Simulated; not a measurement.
# Sn8Co4, a composed functional: a self-consistent calculation at fixed positions

Program: an electronic-structure code (development build), plane waves with its own PAW datasets. The cell is strained, with displaced atoms. It was generated, and needn't be a real material.

## Input

Lengths are in Å, energies in eV and positions fractional. Keys for the starting density, mixing and convergence are left out.

```yaml
crystal:
  lattice:
    - [-6.308184, -0.025806, 5.433446]
    - [3.09453, -3.070682, 2.6623]
    - [3.139946, 3.13571, 2.685174]
  atoms:
    - { symbol: Sn, position: [0.424971, 0.887136, 0.234552] }
    - { symbol: Sn, position: [0.928642, 0.40946, 0.765651] }
    - { symbol: Sn, position: [0.32801, 0.500364, 0.858358] }
    - { symbol: Sn, position: [0.814257, 0.004381, 0.345238] }
    - { symbol: Sn, position: [0.077841, 0.573353, 0.275153] }
    - { symbol: Sn, position: [0.581241, 0.077658, 0.77407] }
    - { symbol: Sn, position: [0.168953, 0.990075, 0.675078] }
    - { symbol: Sn, position: [0.666743, 0.474106, 0.171254] }
    - { symbol: Co, position: [0.121551, 0.122125, 0.152062] }
    - { symbol: Co, position: [0.616851, 0.602968, 0.619972] }
    - { symbol: Co, position: [0.389051, 0.342693, 0.424266] }
    - { symbol: Co, position: [0.87053, 0.880078, 0.836051] }
kpoints:
  mp_grid: { grid: [3, 4, 4], shift: [0.5, 0.5, 0.0] }
magnetization:
  spin_polarized: false
scf:
  occupations: { method: fermi_dirac }
  lower_state_search: "off"
hamiltonian:
  pseudopotentials: { kind: paw }
  xc: { exchange: { pbe: 0.29, slater: 0.71 }, correlation: pbe }
basis:
  ecutwfc: 420
```

## Result

- Free energy: -67294.0014 eV per cell, -5607.8335 eV per atom (its zero depends on the PAW datasets)
- Energy extrapolated to zero smearing: -67293.8960 eV per cell
- Valence electrons: 180
- k-points at the start of the run: 24
- Spin: not polarised

Electrons near each atom are the smooth valence density's integral over a sphere (radii in Å: Sn 1.40, Co 1.39). The spheres may overlap, only waves up to 11 Å⁻¹ are summed, and the values aren't ionic charges.

| Atom | Electrons |
|---|---|
| Sn 1 | 12.39 |
| Sn 2 | 12.42 |
| Sn 3 | 12.35 |
| Sn 4 | 12.43 |
| Sn 5 | 12.35 |
| Sn 6 | 12.47 |
| Sn 7 | 12.39 |
| Sn 8 | 12.40 |
| Co 9 | 16.76 |
| Co 10 | 16.88 |
| Co 11 | 16.88 |
| Co 12 | 16.83 |

Long-wave Fourier components of the smooth valence density, as its integral over the cell times exp(-iG·r), in electrons:

| h k l | d, Å | Re | Im |
|---|---|---|---|
| 1 0 0 | 8.231 | -2.51 | 1.39 |
| 0 0 1 | 4.967 | -4.94 | 3.66 |
| 0 1 0 | 4.895 | 0.61 | -4.07 |
| 1 0 -1 | 4.443 | 32.4 | -0.58 |
| 1 -1 0 | 4.379 | 33.2 | -0.54 |
| 2 0 0 | 4.115 | 4.04 | -2.74 |
| 1 0 1 | 4.085 | -0.14 | -0.31 |
| 0 1 1 | 4.060 | -1.11 | 0.98 |
| 1 1 0 | 4.054 | 2.05 | 0.71 |
| 1 -1 -1 | 3.880 | -8.23 | 0.18 |
| 1 1 1 | 3.442 | -6.91 | -3.56 |
| 2 0 -1 | 3.328 | 5.38 | -0.41 |
| 2 -1 0 | 3.295 | -3.75 | 3.11 |
| 2 -1 -1 | 3.135 | 29.4 | -2.07 |

This state isn't known to be the ground state.
